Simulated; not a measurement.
# ZnIn2Se4, PBE: a self-consistent calculation at fixed positions

Program: an electronic-structure code (development build), plane waves with its own PAW datasets. The cell is a known structure type with other elements put in, then strained and with its atoms displaced. It was generated, and needn't be a real material.

## Input

Lengths are in Å, energies in eV and positions fractional. Keys for the starting density, mixing and convergence are left out.

```yaml
crystal:
  lattice:
    - [-0.10011, 5.889128, -0.032746]
    - [5.451888, -0.10011, -0.138764]
    - [2.813316, 2.926939, -5.762344]
  atoms:
    - { symbol: Zn, position: [0.970906, 0.987707, 0.016269] }
    - { symbol: In, position: [0.755583, 0.281447, 0.501425] }
    - { symbol: Se, position: [0.411652, 0.398072, 0.744085] }
    - { symbol: Se, position: [0.632807, 0.11727, 0.23213] }
    - { symbol: Se, position: [0.887207, 0.863444, 0.752736] }
    - { symbol: Se, position: [0.119655, 0.632996, 0.25389] }
    - { symbol: In, position: [0.478492, 0.508827, 0.00338] }
kpoints:
  mp_grid: { grid: [4, 4, 3], shift: [0.0, 0.5, 0.5] }
magnetization:
  spin_polarized: false
scf:
  occupations: { method: fermi_dirac }
  lower_state_search: "off"
hamiltonian:
  pseudopotentials: { kind: paw }
  xc: pbe
basis:
  ecutwfc: 420
```

## Result

- Free energy: -36393.0146 eV per cell, -5199.0021 eV per atom (its zero depends on the PAW datasets)
- Energy extrapolated to zero smearing: -36393.0146 eV per cell
- Valence electrons: 102
- k-points at the start of the run: 24
- Spin: not polarised

Electrons near each atom are the smooth valence density's integral over a sphere (radii in Å: Zn 1.40, In 1.40, Se 1.40). The spheres may overlap, only waves up to 11 Å⁻¹ are summed, and the values aren't ionic charges.

| Atom | Electrons |
|---|---|
| Zn 1 | 11.36 |
| In 2 | 11.78 |
| Se 3 | 15.31 |
| Se 4 | 15.13 |
| Se 5 | 15.14 |
| Se 6 | 15.31 |
| In 7 | 11.80 |

Long-wave Fourier components of the smooth valence density, as the integral over the cell of the density times exp(-iG·r), in electrons:

| h k l | d, Å | Re | Im |
|---|---|---|---|
| 0 0 1 | 5.671 | 11.5 | -1.09 |
| 1 0 1 | 5.252 | -2.14 | -11.0 |
| 1 0 0 | 5.198 | -0.22 | 13.4 |
| 0 1 1 | 5.007 | 2.86 | 6.75 |
| 0 1 0 | 4.815 | -2.99 | -5.42 |
| 1 -1 0 | 4.070 | 9.29 | -1.53 |
| 1 1 1 | 3.927 | 10.1 | 9.57 |
| 1 -1 -1 | 3.352 | 20.7 | -41.4 |
| 1 1 2 | 3.298 | 22.7 | -46.7 |
| 1 -1 1 | 3.263 | 26.3 | 48.5 |
| 1 0 2 | 3.199 | 2.92 | 8.13 |
| 0 1 2 | 3.181 | -2.75 | -12.0 |
| 1 1 0 | 3.163 | 28.2 | 45.4 |
| 1 0 -1 | 3.163 | 0.62 | -3.25 |

This state isn't known to be the ground state.
